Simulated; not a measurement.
# Ca4S4, a composed functional: a self-consistent calculation at fixed positions

Program: an electronic-structure code (development build), plane waves with its own PAW datasets. The cell is disordered. It was generated, and needn't be a real material.

## Input

Lengths are in Å, energies in eV and positions fractional. Keys for the starting density, mixing and convergence are left out.

```yaml
crystal:
  lattice:
    - [6.085535, -0.397896, -0.277633]
    - [-0.653823, 5.315923, 0.29874]
    - [-1.025624, 0.23223, 6.194786]
  atoms:
    - { symbol: Ca, position: [0.693368, 0.923032, 0.244696] }
    - { symbol: Ca, position: [0.240158, 0.850641, 0.689757] }
    - { symbol: Ca, position: [0.382445, 0.408907, 0.437808] }
    - { symbol: Ca, position: [0.900935, 0.292173, 0.654737] }
    - { symbol: S, position: [0.082631, 0.544833, 0.048895] }
    - { symbol: S, position: [0.18487, 0.014228, 0.115988] }
    - { symbol: S, position: [0.799554, 0.789137, 0.852798] }
    - { symbol: S, position: [0.609027, 0.385326, 0.989623] }
kpoints:
  mp_grid: { grid: [3, 4, 3], shift: [0.0, 0.5, 0.5] }
magnetization:
  spin_polarized: false
scf:
  occupations: { method: gaussian, width: 0.169 }
  lower_state_search: "off"
hamiltonian:
  pseudopotentials: { kind: paw }
  xc: { exchange: r2scan, correlation: pbe }
basis:
  ecutwfc: 500
```

## Result

- Free energy: -10913.0742 eV per cell, -1364.1343 eV per atom (its zero depends on the PAW datasets)
- Energy extrapolated to zero smearing: -10913.0353 eV per cell
- Valence electrons: 64
- k-points at the start of the run: 18
- Spin: not polarised

Electrons near each atom are the smooth valence density's integral over a sphere (radii in Å: Ca 1.40, S 1.32). The spheres may overlap, only waves up to 11 Å⁻¹ are summed, and the values aren't ionic charges.

| Atom | Electrons |
|---|---|
| Ca 1 | 8.35 |
| Ca 2 | 8.40 |
| Ca 3 | 8.44 |
| Ca 4 | 8.44 |
| S 5 | 5.31 |
| S 6 | 5.22 |
| S 7 | 5.33 |
| S 8 | 5.22 |

Long-wave Fourier components of the smooth valence density, as its integral over the cell times exp(-iG·r), in electrons:

| h k l | d, Å | Re | Im |
|---|---|---|---|
| 0 0 1 | 6.126 | 1.47 | 2.59 |
| 1 0 0 | 5.882 | 2.20 | -0.53 |
| 0 1 0 | 5.253 | 0.74 | 0.25 |
| 1 0 -1 | 4.724 | 2.20 | -3.30 |
| 1 -1 0 | 4.298 | -0.33 | 1.38 |
| 0 1 1 | 4.144 | 1.25 | 3.22 |
| 1 -1 -1 | 3.911 | -6.52 | 2.43 |
| 1 0 1 | 3.884 | 4.77 | 12.6 |
| 0 1 -1 | 3.848 | 2.57 | 7.75 |
| 1 1 0 | 3.624 | 3.63 | 2.26 |
| 1 -1 1 | 3.225 | 4.69 | -14.2 |
| 1 1 -1 | 3.216 | -15.2 | -8.03 |
| 0 0 2 | 3.063 | -3.54 | -6.92 |
| 1 1 1 | 3.030 | 6.74 | 8.22 |

This state isn't known to be the ground state.
